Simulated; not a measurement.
# Sn4Zn10Si2, a composed functional: a self-consistent calculation at fixed positions

Program: an electronic-structure code (development build), plane waves with its own PAW datasets. The cell is a crystal's, with a point defect. It was generated, and needn't be a real material.

## Input

Lengths are in Å, energies in eV and positions fractional. Keys for the starting density, mixing and convergence are left out.

```yaml
crystal:
  lattice:
    - [-0.000163, -0.000467, 5.121281]
    - [5.247565, -5.251558, 2.560952]
    - [5.249163, 5.252994, -2.561286]
  atoms:
    - { symbol: Sn, position: [0.684883, 0.498951, 0.838805] }
    - { symbol: Zn, position: [0.180065, 0.152452, 0.4783] }
    - { symbol: Sn, position: [0.337633, 0.490773, 0.159283] }
    - { symbol: Sn, position: [0.822761, 0.822954, 0.513428] }
    - { symbol: Zn, position: [0.243998, 0.854615, 0.305205] }
    - { symbol: Zn, position: [0.076161, 0.724149, 0.846829] }
    - { symbol: Zn, position: [0.780733, 0.150539, 0.703198] }
    - { symbol: Zn, position: [0.940698, 0.285816, 0.148706] }
    - { symbol: Zn, position: [0.278312, 0.286598, 0.864695] }
    - { symbol: Zn, position: [0.435732, 0.856725, 0.71062] }
    - { symbol: Sn, position: [0.726991, 0.714676, 0.146283] }
    - { symbol: Zn, position: [0.566099, 0.138544, 0.282159] }
    - { symbol: Zn, position: [0.73786, 0.496057, 0.501351] }
    - { symbol: Zn, position: [0.255349, 0.500991, 0.486094] }
    - { symbol: Si, position: [0.239848, 0.010846, 0.995957] }
    - { symbol: Si, position: [0.760879, 0.013434, 0.00363] }
kpoints:
  mp_grid: { grid: [4, 3, 3], shift: [0.0, 0.0, 0.0] }
magnetization:
  spin_polarized: false
scf:
  occupations: { method: tetrahedron }
  lower_state_search: "off"
hamiltonian:
  pseudopotentials: { kind: paw }
  xc:
    exchange: { pbe: { weight: 1.0, kappa: 0.628, mu: 0.2554 } }
    correlation: lyp
basis:
  ecutwfc: 420
```

## Result

- Free energy: -58761.5486 eV per cell, -3672.5968 eV per atom (its zero depends on the PAW datasets)
- Valence electrons: 184
- k-points at the start of the run: 19
- Spin: not polarised

Electrons near each atom are the smooth valence density's integral over a sphere (radii in Å: Sn 1.40, Zn 1.40, Si 1.40). The spheres may overlap, only waves up to 11 Å⁻¹ are summed, and the values aren't ionic charges.

| Atom | Electrons |
|---|---|
| Sn 1 | 12.40 |
| Zn 2 | 11.18 |
| Sn 3 | 12.43 |
| Sn 4 | 12.44 |
| Zn 5 | 11.28 |
| Zn 6 | 11.30 |
| Zn 7 | 11.21 |
| Zn 8 | 11.31 |
| Zn 9 | 11.26 |
| Zn 10 | 11.21 |
| Sn 11 | 12.42 |
| Zn 12 | 11.24 |
| Zn 13 | 11.31 |
| Zn 14 | 11.28 |
| Si 15 | 3.43 |
| Si 16 | 3.38 |

Long-wave Fourier components of the smooth valence density, as its integral over the cell times exp(-iG·r), in electrons:

| h k l | d, Å | Re | Im |
|---|---|---|---|
| 0 0 1 | 7.426 | -9.95 | -2.58 |
| 0 1 0 | 7.424 | -11.1 | 2.10 |
| 0 1 -1 | 5.252 | -6.73 | -3.80 |
| 0 1 1 | 5.248 | -11.9 | -2.63 |
| 1 1 -1 | 4.604 | -1.17 | -2.02 |
| 1 0 0 | 4.603 | -2.84 | 0.87 |
| 1 0 -1 | 4.603 | 6.62 | -2.36 |
| 1 1 0 | 4.603 | -3.15 | -2.50 |
| 0 0 2 | 3.713 | -9.21 | 2.20 |
| 0 2 0 | 3.712 | -11.1 | 1.03 |
| 1 1 -2 | 3.462 | -8.98 | -0.37 |
| 1 2 -1 | 3.462 | 9.85 | 4.46 |
| 1 0 1 | 3.461 | -6.62 | 1.80 |
| 1 0 -2 | 3.461 | -4.08 | -2.08 |

This state isn't known to be the ground state.
